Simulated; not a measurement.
# Cs4Pt2Cl8, r2SCAN: a self-consistent calculation at fixed positions

Program: an electronic-structure code (development build), plane waves with its own PAW datasets. The cell matches entry 9009288 of the Crystallography Open Database, at 1.013 times its volume per atom.

## Input

Lengths are in Å, energies in eV and positions fractional. Keys for the starting density, mixing and convergence are left out.

```yaml
crystal:
  lattice:
    - [5.22514766, 5.08904471, 0.0]
    - [5.22514766, -5.08904471, 0.0]
    - [0.0, 0.0, -10.00411873]
  atoms:
    - { symbol: Cs, position: [0.4818, 0.966, 0.75] }
    - { symbol: Cs, position: [0.5182, 0.034, 0.25] }
    - { symbol: Cs, position: [0.966, 0.4818, 0.25] }
    - { symbol: Cs, position: [0.034, 0.5182, 0.75] }
    - { symbol: Pt, position: [0.0, 0.0, 0.0] }
    - { symbol: Pt, position: [0.0, 0.0, 0.5] }
    - { symbol: Cl, position: [0.2205, 0.2205, 0.0] }
    - { symbol: Cl, position: [0.7795, 0.7795, 0.5] }
    - { symbol: Cl, position: [0.7795, 0.7795, 0.0] }
    - { symbol: Cl, position: [0.2205, 0.2205, 0.5] }
    - { symbol: Cl, position: [0.226, 0.774, 0.0272] }
    - { symbol: Cl, position: [0.774, 0.226, 0.5272] }
    - { symbol: Cl, position: [0.774, 0.226, 0.9728] }
    - { symbol: Cl, position: [0.226, 0.774, 0.4728] }
kpoints:
  mp_grid: { grid: [3, 3, 2], shift: [0.5, 0.5, 0.0] }
magnetization:
  spin_polarized: false
scf:
  occupations: { method: fermi_dirac }
  lower_state_search: "off"
hamiltonian:
  pseudopotentials: { kind: paw }
  xc: r2scan
basis:
  ecutwfc: 500
```

## Result

- Free energy: -56507.8934 eV per cell, -4036.2781 eV per atom (its zero depends on the PAW datasets)
- Energy extrapolated to zero smearing: -56507.8934 eV per cell
- Valence electrons: 128
- k-points at the start of the run: 8
- Spin: not polarised

Electrons near each atom are the smooth valence density's integral over a sphere (radii in Å: Cs 1.40, Pt 1.40, Cl 1.28). The spheres may overlap, only waves up to 11 Å⁻¹ are summed, and the values aren't ionic charges.

| Atom | Electrons |
|---|---|
| Cs 1 | 6.68 |
| Cs 2 | 6.68 |
| Cs 3 | 6.68 |
| Cs 4 | 6.68 |
| Pt 5 | 17.10 |
| Pt 6 | 17.10 |
| Cl 7 | 6.28 |
| Cl 8 | 6.28 |
| Cl 9 | 6.28 |
| Cl 10 | 6.28 |
| Cl 11 | 6.27 |
| Cl 12 | 6.27 |
| Cl 13 | 6.27 |
| Cl 14 | 6.27 |

Long-wave Fourier components of the smooth valence density, as the integral over the cell of the density times exp(-iG·r), in electrons:

| h k l | d, Å | Re | Im |
|---|---|---|---|
| 0 1 0 | 7.291 | 41.0 | 0.00 |
| 1 0 0 | 7.291 | 41.0 | 0.00 |
| 0 1 1 | 5.892 | -0.17 | 0.00 |
| 0 1 -1 | 5.892 | 0.17 | 0.00 |
| 1 0 1 | 5.892 | 0.17 | 0.00 |
| 1 0 -1 | 5.892 | -0.17 | 0.00 |
| 1 1 0 | 5.225 | 8.78 | 0.00 |
| 1 -1 0 | 5.089 | 7.21 | 0.00 |
| 0 0 2 | 5.002 | 49.6 | 0.00 |
| 1 -1 1 | 4.536 | -3.15 | 0.00 |
| 1 -1 -1 | 4.536 | 3.15 | 0.00 |
| 0 1 2 | 4.125 | 33.4 | 0.00 |
| 0 1 -2 | 4.125 | 33.4 | 0.00 |
| 1 0 2 | 4.125 | 33.4 | 0.00 |

This state isn't known to be the ground state.
